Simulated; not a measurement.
# CaAuBi, PBE0 with spin-orbit coupling: a self-consistent calculation at fixed positions

Program: an electronic-structure code (development build), plane waves with its own PAW datasets. The cell is strained, with displaced atoms. It was generated, and needn't be a real material.

## Input

Lengths are in Å, energies in eV and positions fractional. Keys for the starting density, mixing and convergence are left out.

```yaml
crystal:
  lattice:
    - [0.223159, 3.221107, 3.35383]
    - [3.55435, 0.127259, 3.44973]
    - [3.714475, 3.477132, -0.032866]
  atoms:
    - { symbol: Ca, position: [0.999978, 0.998357, 0.995156] }
    - { symbol: Au, position: [0.260207, 0.288663, 0.218183] }
    - { symbol: Bi, position: [0.507183, 0.500772, 0.508067] }
kpoints:
  mp_grid: { grid: [3, 3, 3], shift: [0, 0, 0] }
magnetization:
  noncollinear: true
  spin_orbit: true
scf:
  occupations: { method: fermi_dirac, width: 0.0347 }
hamiltonian:
  pseudopotentials: { kind: paw_fr }
  xc: pbe0
basis:
  ecutwfc: 420
```

## Result

The hybrid ran on the mesh above. Its free energy and density were then corrected to a 5×5×5 mesh, by adding the change that a PBE run showed between the two meshes.

- Free energy: -27392.0053 eV per cell, -9130.6684 eV per atom (its zero depends on the PAW datasets)
- Valence electrons: 44
- k-points at the start of the run: 14
- Spin: spinor wavefunctions, with every site's spin moment under 0.01 μB

Electrons near each atom are the smooth valence density's integral over a sphere (radii in Å: Ca 1.40, Au 1.40, Bi 1.40). The spheres may overlap, only waves up to 11 Å⁻¹ are summed, and the values aren't ionic charges.

| Atom | Electrons |
|---|---|
| Ca 1 | 8.51 |
| Au 2 | 17.97 |
| Bi 3 | 12.98 |

Long-wave Fourier components of the smooth valence density, as the integral over the cell of the density times exp(-iG·r), in electrons:

| h k l | d, Å | Re | Im |
|---|---|---|---|
| 0 0 1 | 4.104 | -0.56 | -13.6 |
| 1 1 1 | 4.044 | -1.82 | 15.7 |
| 0 1 0 | 3.851 | -6.66 | -13.5 |
| 1 0 0 | 3.706 | -4.03 | -13.3 |
| 0 1 1 | 3.505 | 2.26 | 0.30 |
| 1 1 0 | 3.416 | 2.79 | 3.61 |
| 1 0 1 | 3.268 | 2.08 | -2.34 |
| 1 1 2 | 2.538 | 21.0 | 0.31 |
| 1 2 1 | 2.473 | 19.8 | -3.71 |
| 1 0 -1 | 2.420 | 19.5 | -2.55 |
| 0 1 -1 | 2.410 | 18.8 | -3.82 |
| 2 1 1 | 2.316 | 18.5 | -2.13 |
| 1 -1 0 | 2.266 | 17.9 | 1.26 |
| 1 2 2 | 2.170 | -2.16 | -6.73 |

This state isn't known to be the ground state.
